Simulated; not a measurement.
# Cu2FeC5N6, PBE: a self-consistent calculation at fixed positions

Program: an electronic-structure code (development build), plane waves with its own PAW datasets. The cell is a crystal's, with a point defect. It was generated, and needn't be a real material.

## Input

Lengths are in Å, energies in eV and positions fractional. Keys for the starting density, mixing and convergence are left out.

```yaml
crystal:
  lattice:
    - [-0.008238, 4.945382, 4.95521]
    - [4.959905, -0.027245, 4.974217]
    - [4.962632, 4.967116, -0.029972]
  atoms:
    - { symbol: Cu, position: [0.496908, 0.498931, 0.503958] }
    - { symbol: Cu, position: [0.253834, 0.249866, 0.246524] }
    - { symbol: Fe, position: [0.004502, 0.996146, 0.999713] }
    - { symbol: C, position: [0.805316, 0.188852, 0.190227] }
    - { symbol: C, position: [0.810698, 0.196835, 0.806384] }
    - { symbol: C, position: [0.189452, 0.811111, 0.195229] }
    - { symbol: C, position: [0.81353, 0.805936, 0.19028] }
    - { symbol: C, position: [0.187803, 0.186571, 0.809315] }
    - { symbol: "N", position: [0.689636, 0.307099, 0.315907] }
    - { symbol: "N", position: [0.6893, 0.308818, 0.693595] }
    - { symbol: "N", position: [0.309935, 0.693856, 0.692418] }
    - { symbol: "N", position: [0.311627, 0.688319, 0.312268] }
    - { symbol: "N", position: [0.685886, 0.696447, 0.307171] }
    - { symbol: "N", position: [0.310427, 0.309108, 0.683087] }
kpoints:
  mp_grid: { grid: [3, 3, 3], shift: [0.5, 0.0, 0.0] }
magnetization:
  spin_polarized: false
scf:
  occupations: { method: fermi_dirac }
  lower_state_search: "off"
hamiltonian:
  pseudopotentials: { kind: paw }
  xc: pbe
basis:
  ecutwfc: 420
```

## Result

- Free energy: -21273.8144 eV per cell, -1519.5582 eV per atom (its zero depends on the PAW datasets)
- Energy extrapolated to zero smearing: -21273.6024 eV per cell
- Valence electrons: 104
- k-points at the start of the run: 14
- Spin: not polarised

Electrons near each atom are the smooth valence density's integral over a sphere (radii in Å: Cu 1.40, Fe 1.40, C 1.06, N 1.02). The spheres may overlap, only waves up to 11 Å⁻¹ are summed, and the values aren't ionic charges.

| Atom | Electrons |
|---|---|
| Cu 1 | 20.12 |
| Cu 2 | 17.70 |
| Fe 3 | 17.00 |
| C 4 | 4.41 |
| C 5 | 4.61 |
| C 6 | 4.53 |
| C 7 | 4.56 |
| C 8 | 4.43 |
| N 9 | 5.26 |
| N 10 | 5.37 |
| N 11 | 4.27 |
| N 12 | 5.32 |
| N 13 | 5.32 |
| N 14 | 5.25 |

Long-wave Fourier components of the smooth valence density, as its integral over the cell times exp(-iG·r), in electrons:

| h k l | d, Å | Re | Im |
|---|---|---|---|
| 0 0 1 | 5.762 | -6.58 | -19.9 |
| 0 1 0 | 5.757 | -6.33 | -20.1 |
| 1 0 0 | 5.728 | -7.17 | -14.8 |
| 1 1 1 | 5.716 | -6.13 | 14.0 |
| 1 1 0 | 4.979 | 29.8 | 0.73 |
| 1 0 1 | 4.970 | 29.7 | -0.04 |
| 0 1 1 | 4.965 | 35.4 | -2.38 |
| 0 1 -1 | 3.535 | 34.2 | 0.74 |
| 1 0 -1 | 3.520 | 39.5 | 1.49 |
| 1 -1 0 | 3.515 | 39.1 | 0.98 |
| 1 2 1 | 3.512 | 39.0 | -1.87 |
| 1 1 2 | 3.511 | 39.1 | -0.83 |
| 2 1 1 | 3.500 | 34.6 | -0.55 |
| 1 1 -1 | 3.011 | -4.40 | -13.5 |

This state isn't known to be the ground state.
